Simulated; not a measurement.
# ZnPt3, a composed functional: a self-consistent calculation at fixed positions

Program: an electronic-structure code (development build), plane waves with its own PAW datasets. The cell is a known structure type with other elements put in, at an estimated volume. It was generated, and needn't be a real material.

## Input

Lengths are in Å, energies in eV and positions fractional. Keys for the starting density, mixing and convergence are left out.

```yaml
crystal:
  lattice:
    - [3.828664, 0.0, 0.0]
    - [0.0, 3.828664, 0.0]
    - [0.0, 0.0, 3.828664]
  atoms:
    - { symbol: Zn, position: [0.0, 0.0, 0.0] }
    - { symbol: Pt, position: [0.0, 0.5, 0.5] }
    - { symbol: Pt, position: [0.5, 0.0, 0.5] }
    - { symbol: Pt, position: [0.5, 0.5, 0.0] }
kpoints:
  mp_grid: { grid: [3, 3, 3], shift: [0, 0, 0] }
magnetization:
  spin_polarized: false
scf:
  occupations: { method: gaussian, width: 0.1782 }
hamiltonian:
  pseudopotentials: { kind: paw }
  xc: { exchange: pbesol, correlation: pbesol, exx: { coeff: 0.351 } }
basis:
  ecutwfc: 420
```

## Result

The hybrid ran on the mesh above. Its free energy and density were then corrected to a 5×5×5 mesh, by adding the change that a PBEsol run showed between the two meshes.

- Free energy: -40609.7109 eV per cell, -10152.4277 eV per atom (its zero depends on the PAW datasets)
- Valence electrons: 66
- k-points at the start of the run: 4
- Spin: not polarised

Electrons near each atom are the smooth valence density's integral over a sphere (radii in Å: Zn 1.40, Pt 1.40). The spheres may overlap, only waves up to 11 Å⁻¹ are summed, and the values aren't ionic charges.

| Atom | Electrons |
|---|---|
| Zn 1 | 11.56 |
| Pt 2 | 17.29 |
| Pt 3 | 17.29 |
| Pt 4 | 17.29 |

Long-wave Fourier components of the smooth valence density, as its integral over the cell times exp(-iG·r), in electrons:

| h k l | d, Å | Re | Im |
|---|---|---|---|
| 0 0 1 | 3.829 | -3.58 | 0.00 |
| 0 1 0 | 3.829 | -3.58 | 0.00 |
| 1 0 0 | 3.829 | -3.58 | 0.00 |
| 0 1 1 | 2.707 | -1.83 | 0.00 |
| 0 1 -1 | 2.707 | -1.83 | 0.00 |
| 1 0 1 | 2.707 | -1.83 | 0.00 |
| 1 0 -1 | 2.707 | -1.83 | 0.00 |
| 1 1 0 | 2.707 | -1.83 | 0.00 |
| 1 -1 0 | 2.707 | -1.83 | 0.00 |
| 1 1 1 | 2.211 | 29.4 | 0.00 |
| 1 1 -1 | 2.211 | 29.4 | 0.00 |
| 1 -1 1 | 2.211 | 29.4 | 0.00 |
| 1 -1 -1 | 2.211 | 29.4 | 0.00 |
| 0 0 2 | 1.914 | 23.8 | 0.00 |

This state isn't known to be the ground state.
